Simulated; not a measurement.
# Ni4Se4Ru4, r2SCAN: a self-consistent calculation at fixed positions

Program: an electronic-structure code (development build), plane waves with its own PAW datasets. The cell is a known structure type with other elements put in, at an estimated volume. It was generated, and needn't be a real material.

## Input

Lengths are in Å, energies in eV and positions fractional. Keys for the starting density, mixing and convergence are left out.

```yaml
crystal:
  lattice:
    - [5.545827, 0.0, 0.0]
    - [0.0, 5.545827, 0.0]
    - [0.0, 0.0, 5.545827]
  atoms:
    - { symbol: Ni, position: [0.976, 0.976, 0.976] }
    - { symbol: Ni, position: [0.524, 0.024, 0.476] }
    - { symbol: Ni, position: [0.476, 0.524, 0.024] }
    - { symbol: Ni, position: [0.024, 0.476, 0.524] }
    - { symbol: Se, position: [0.39, 0.39, 0.39] }
    - { symbol: Se, position: [0.11, 0.61, 0.89] }
    - { symbol: Se, position: [0.89, 0.11, 0.61] }
    - { symbol: Se, position: [0.61, 0.89, 0.11] }
    - { symbol: Ru, position: [0.625, 0.625, 0.625] }
    - { symbol: Ru, position: [0.875, 0.375, 0.125] }
    - { symbol: Ru, position: [0.125, 0.875, 0.375] }
    - { symbol: Ru, position: [0.375, 0.125, 0.875] }
kpoints:
  mp_grid: { grid: [3, 3, 3], shift: [0.5, 0.5, 0.5] }
magnetization:
  spin_polarized: false
scf:
  occupations: { method: fermi_dirac }
  lower_state_search: "off"
hamiltonian:
  pseudopotentials: { kind: paw }
  xc: r2scan
basis:
  ecutwfc: 500
```

## Result

- Free energy: -68849.8658 eV per cell, -5737.4888 eV per atom (its zero depends on the PAW datasets)
- Energy extrapolated to zero smearing: -68849.6925 eV per cell
- Valence electrons: 200
- k-points at the start of the run: 4
- Spin: not polarised

Electrons near each atom are the smooth valence density's integral over a sphere (radii in Å: Ni 1.38, Se 1.40, Ru 1.40). The spheres may overlap, only waves up to 11 Å⁻¹ are summed, and the values aren't ionic charges.

| Atom | Electrons |
|---|---|
| Ni 1 | 18.57 |
| Ni 2 | 18.57 |
| Ni 3 | 18.57 |
| Ni 4 | 18.57 |
| Se 5 | 15.70 |
| Se 6 | 15.70 |
| Se 7 | 15.70 |
| Se 8 | 15.70 |
| Ru 9 | 15.25 |
| Ru 10 | 15.25 |
| Ru 11 | 15.25 |
| Ru 12 | 15.25 |

Long-wave Fourier components of the smooth valence density, as its integral over the cell times exp(-iG·r), in electrons:

| h k l | d, Å | Re | Im |
|---|---|---|---|
| 0 1 1 | 3.921 | 0.00 | 9.96 |
| 0 1 -1 | 3.921 | 0.00 | 9.96 |
| 1 0 1 | 3.921 | 0.00 | 9.96 |
| 1 0 -1 | 3.921 | 0.00 | -9.96 |
| 1 1 0 | 3.921 | 0.00 | 9.96 |
| 1 -1 0 | 3.921 | 0.00 | 9.96 |
| 1 1 1 | 3.202 | 19.1 | -2.89 |
| 1 1 -1 | 3.202 | 19.1 | 2.89 |
| 1 -1 1 | 3.202 | 19.1 | 2.89 |
| 1 -1 -1 | 3.202 | 19.1 | -2.89 |
| 0 0 2 | 2.773 | 58.2 | 0.00 |
| 0 2 0 | 2.773 | 58.2 | 0.00 |
| 2 0 0 | 2.773 | 58.2 | 0.00 |
| 0 1 2 | 2.480 | 0.00 | 8.20 |

This state isn't known to be the ground state.
